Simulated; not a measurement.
# SeCsRb2F6, r2SCAN: a self-consistent calculation at fixed positions

Program: an electronic-structure code (development build), plane waves with its own PAW datasets. The cell is a known structure type with other elements put in, at an estimated volume, with no exact symmetry. It was generated, and needn't be a real material.

## Input

Lengths are in Å, energies in eV and positions fractional. Keys for the starting density, mixing and convergence are left out.

```yaml
crystal:
  lattice:
    - [0.1280001, 4.86444346, 4.72604216]
    - [4.68561575, 0.29235384, 4.56168842]
    - [4.78171144, 4.79618541, 0.19625815]
  atoms:
    - { symbol: Se, position: [0.007278, 0.015828, 0.984435] }
    - { symbol: Cs, position: [0.529273, 0.486949, 0.469541] }
    - { symbol: Rb, position: [0.263207, 0.256934, 0.250305] }
    - { symbol: Rb, position: [0.693163, 0.763057, 0.771827] }
    - { symbol: F, position: [0.753783, 0.246958, 0.222285] }
    - { symbol: F, position: [0.254875, 0.708709, 0.258068] }
    - { symbol: F, position: [0.220792, 0.804121, 0.759964] }
    - { symbol: F, position: [0.820208, 0.190209, 0.769329] }
    - { symbol: F, position: [0.201889, 0.239484, 0.771073] }
    - { symbol: F, position: [0.753406, 0.789102, 0.222832] }
kpoints:
  mp_grid: { grid: [4, 4, 4], shift: [0.5, 0.0, 0.5] }
magnetization:
  spin_polarized: false
scf:
  occupations: { method: gaussian, width: 0.0532 }
  lower_state_search: "off"
hamiltonian:
  pseudopotentials: { kind: paw }
  xc: r2scan
basis:
  ecutwfc: 500
```

## Result

- Free energy: -22581.2085 eV per cell, -2258.1208 eV per atom (its zero depends on the PAW datasets)
- Energy extrapolated to zero smearing: -22581.2059 eV per cell
- Valence electrons: 85
- k-points at the start of the run: 32
- Spin: not polarised

Electrons near each atom are the smooth valence density's integral over a sphere (radii in Å: Se 1.40, Cs 1.40, Rb 1.40, F 0.96). The spheres may overlap, only waves up to 11 Å⁻¹ are summed, and the values aren't ionic charges.

| Atom | Electrons |
|---|---|
| Se 1 | 15.10 |
| Cs 2 | 6.90 |
| Rb 3 | 7.43 |
| Rb 4 | 7.44 |
| F 5 | 6.73 |
| F 6 | 6.72 |
| F 7 | 6.69 |
| F 8 | 6.72 |
| F 9 | 6.72 |
| F 10 | 6.70 |

Long-wave Fourier components of the smooth valence density, as its integral over the cell times exp(-iG·r), in electrons:

| h k l | d, Å | Re | Im |
|---|---|---|---|
| 1 1 1 | 5.583 | 16.4 | -1.16 |
| 1 0 0 | 5.387 | 10.6 | -0.11 |
| 0 0 1 | 5.274 | 12.3 | -0.05 |
| 0 1 0 | 5.134 | 12.6 | -1.98 |
| 1 0 1 | 4.669 | 19.9 | 7.56 |
| 0 1 1 | 4.666 | 19.3 | 6.41 |
| 1 1 0 | 4.535 | 19.7 | -3.83 |
| 2 1 1 | 3.388 | 14.3 | 0.69 |
| 1 1 2 | 3.382 | 13.7 | 2.50 |
| 1 2 1 | 3.259 | 13.1 | 4.17 |
| 1 0 -1 | 3.245 | 12.1 | -4.23 |
| 1 -1 0 | 3.225 | 13.8 | 7.20 |
| 0 1 -1 | 3.134 | 12.8 | -7.95 |
| 2 1 2 | 2.912 | 5.24 | 1.76 |

This state isn't known to be the ground state.
